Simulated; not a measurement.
# VGa7N8, PBE +U: a self-consistent calculation at fixed positions

Program: an electronic-structure code (development build), plane waves with its own PAW datasets. The cell is a crystal's, with a point defect. It was generated, and needn't be a real material.

## Input

Lengths are in Å, energies in eV and positions fractional. Keys for the starting density, mixing and convergence are left out.

```yaml
crystal:
  lattice:
    - [0.0, 4.56196663, 4.56196663]
    - [4.56196663, 0.0, 4.56196663]
    - [4.56196663, 4.56196663, 0.0]
  atoms:
    - { symbol: V, position: [0.0, 0.0, 0.0], spin: 2.0 }
    - { symbol: Ga, position: [0.0, 0.0, 0.5] }
    - { symbol: Ga, position: [0.0, 0.5, 0.0] }
    - { symbol: Ga, position: [0.0, 0.5, 0.5] }
    - { symbol: Ga, position: [0.5, 0.0, 0.0] }
    - { symbol: Ga, position: [0.5, 0.0, 0.5] }
    - { symbol: Ga, position: [0.5, 0.5, 0.0] }
    - { symbol: Ga, position: [0.5, 0.5, 0.5] }
    - { symbol: "N", position: [0.125, 0.125, 0.125] }
    - { symbol: "N", position: [0.125, 0.125, 0.625] }
    - { symbol: "N", position: [0.125, 0.625, 0.125] }
    - { symbol: "N", position: [0.125, 0.625, 0.625] }
    - { symbol: "N", position: [0.625, 0.125, 0.125] }
    - { symbol: "N", position: [0.625, 0.125, 0.625] }
    - { symbol: "N", position: [0.625, 0.625, 0.125] }
    - { symbol: "N", position: [0.625, 0.625, 0.625] }
kpoints:
  mp_grid: { grid: [4, 4, 4], shift: [0.0, 0.0, 0.0] }
magnetization:
  spin_polarized: true
scf:
  occupations: { method: gaussian, width: 0.015 }
hamiltonian:
  pseudopotentials: { kind: paw }
  xc: pbe
  hubbard:
    projectors: all-electron-ortho-atomic
    sites: [{ species: V, l: d, u_eff: 2.76 }]
basis:
  ecutwfc: 420
```

## Result

- Free energy: -32470.4635 eV per cell, -2029.4040 eV per atom (its zero depends on the PAW datasets)
- Energy extrapolated to zero smearing: -32470.4635 eV per cell
- Valence electrons: 144
- k-points at the start of the run: 8
- Spin: collinear
- Total spin moment of the cell: about 2.0 μB

Electrons near each atom are the smooth valence density's integral over a sphere (radii in Å: V 1.40, Ga 1.40, N 1.02). The spheres may overlap, only waves up to 11 Å⁻¹ are summed, and the values aren't ionic charges. The spin moments are the program's own, from other spheres that don't overlap.

| Atom | Electrons | Spin moment, μB |
|---|---|---|
| V 1 | 12.78 | 1.49 |
| Ga 2 | 12.76 | 0.01 |
| Ga 3 | 12.76 | 0.01 |
| Ga 4 | 12.76 | 0.01 |
| Ga 5 | 12.76 | 0.01 |
| Ga 6 | 12.76 | 0.01 |
| Ga 7 | 12.76 | 0.01 |
| Ga 8 | 12.79 | 0.00 |
| N 9 | 4.98 | -0.02 |
| N 10 | 4.98 | -0.02 |
| N 11 | 4.98 | -0.02 |
| N 12 | 4.96 | 0.00 |
| N 13 | 4.98 | -0.02 |
| N 14 | 4.96 | 0.00 |
| N 15 | 4.96 | 0.00 |
| N 16 | 4.96 | 0.00 |

Eigenvalues of the Hubbard occupation matrices (spin up; spin down):

- V 1 3d: 0.25 0.25 0.25 0.98 0.98; 0.07 0.07 0.20 0.20 0.20

Long-wave Fourier components of the smooth valence density, as its integral over the cell times exp(-iG·r), in electrons:

| h k l | d, Å | Re | Im |
|---|---|---|---|
| 0 1 0 | 5.268 | -0.29 | -0.02 |
| 1 0 0 | 5.268 | -0.29 | -0.02 |
| 1 1 1 | 5.268 | -0.29 | 0.02 |
| 0 0 1 | 5.268 | -0.29 | -0.02 |
| 0 1 1 | 4.562 | -0.39 | 0.00 |
| 1 0 1 | 4.562 | -0.39 | 0.00 |
| 1 1 0 | 4.562 | -0.39 | 0.00 |
| 1 1 2 | 3.226 | -0.62 | 0.00 |
| 1 2 1 | 3.226 | -0.62 | 0.00 |
| 1 -1 0 | 3.226 | -0.62 | 0.00 |
| 2 1 1 | 3.226 | -0.62 | 0.00 |
| 0 1 -1 | 3.226 | -0.62 | 0.00 |
| 1 0 -1 | 3.226 | -0.62 | 0.00 |
| 0 1 2 | 2.751 | -0.80 | -0.02 |

This state isn't known to be the ground state.
